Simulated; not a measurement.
# Pr4Re2P4O2, a composed functional: a self-consistent calculation at fixed positions

Program: an electronic-structure code (development build), plane waves with its own PAW datasets. The cell is a known structure type with other elements put in, at an estimated volume. It was generated, and needn't be a real material.

## Input

Lengths are in Å, energies in eV and positions fractional. Keys for the starting density, mixing and convergence are left out.

```yaml
crystal:
  lattice:
    - [0.0, 4.124329, 0.0]
    - [7.334178, -2.062164, 0.0]
    - [-0.994123, 2.062164, -7.324315]
  atoms:
    - { symbol: Pr, position: [0.13209, 0.95247, 0.68829] }
    - { symbol: Pr, position: [0.86791, 0.04753, 0.31171] }
    - { symbol: Pr, position: [0.17322, 0.61468, 0.26824] }
    - { symbol: Pr, position: [0.82678, 0.38532, 0.73176] }
    - { symbol: Re, position: [0.4117, 0.69816, 0.87476] }
    - { symbol: Re, position: [0.5883, 0.30184, 0.12524] }
    - { symbol: P, position: [0.1487, 0.2689, 0.9715] }
    - { symbol: P, position: [0.8513, 0.7311, 0.0285] }
    - { symbol: P, position: [0.5495, 0.646, 0.547] }
    - { symbol: P, position: [0.4505, 0.354, 0.453] }
    - { symbol: O, position: [0.277, 0.9241, 0.3701] }
    - { symbol: O, position: [0.723, 0.0759, 0.6299] }
kpoints:
  mp_grid: { grid: [5, 3, 3], shift: [0.5, 0.0, 0.0] }
magnetization:
  spin_polarized: false
scf:
  occupations: { method: fermi_dirac, width: 0.0203 }
  lower_state_search: "off"
hamiltonian:
  pseudopotentials: { kind: paw }
  xc:
    exchange: { pbe: { weight: 1.0, kappa: 0.486, mu: 0.2392 } }
    correlation: pbe
basis:
  ecutwfc: 420
```

## Result

- Free energy: -53685.5140 eV per cell, -4473.7928 eV per atom (its zero depends on the PAW datasets)
- Energy extrapolated to zero smearing: -53685.4775 eV per cell
- Valence electrons: 114
- k-points at the start of the run: 23
- Spin: not polarised

Electrons near each atom are the smooth valence density's integral over a sphere (radii in Å: Pr 1.40, Re 1.40, P 1.39, O 0.95). The spheres may overlap, only waves up to 11 Å⁻¹ are summed, and the values aren't ionic charges.

| Atom | Electrons |
|---|---|
| Pr 1 | 10.52 |
| Pr 2 | 10.52 |
| Pr 3 | 10.56 |
| Pr 4 | 10.56 |
| Re 5 | 13.80 |
| Re 6 | 13.80 |
| P 7 | 4.91 |
| P 8 | 4.91 |
| P 9 | 4.89 |
| P 10 | 4.89 |
| O 11 | 5.70 |
| O 12 | 5.70 |

Long-wave Fourier components of the smooth valence density, as its integral over the cell times exp(-iG·r), in electrons:

| h k l | d, Å | Re | Im |
|---|---|---|---|
| 0 0 1 | 7.324 | 0.61 | 0.00 |
| 0 1 0 | 7.268 | -0.12 | 0.00 |
| 0 1 -1 | 5.545 | -8.41 | 0.00 |
| 0 1 1 | 4.843 | -19.3 | 0.00 |
| 1 0 0 | 3.866 | -4.04 | 0.00 |
| 1 -1 1 | 3.866 | -4.04 | 0.00 |
| 1 0 1 | 3.795 | -9.93 | 0.00 |
| 1 -1 0 | 3.795 | -9.93 | 0.00 |
| 0 0 2 | 3.662 | -16.0 | 0.00 |
| 0 2 0 | 3.634 | -2.65 | 0.00 |
| 0 1 -2 | 3.463 | 15.2 | 0.00 |
| 0 2 -1 | 3.445 | -16.7 | 0.00 |
| 1 0 -1 | 3.136 | -4.88 | 0.00 |
| 1 -1 2 | 3.136 | -4.88 | 0.00 |

This state isn't known to be the ground state.
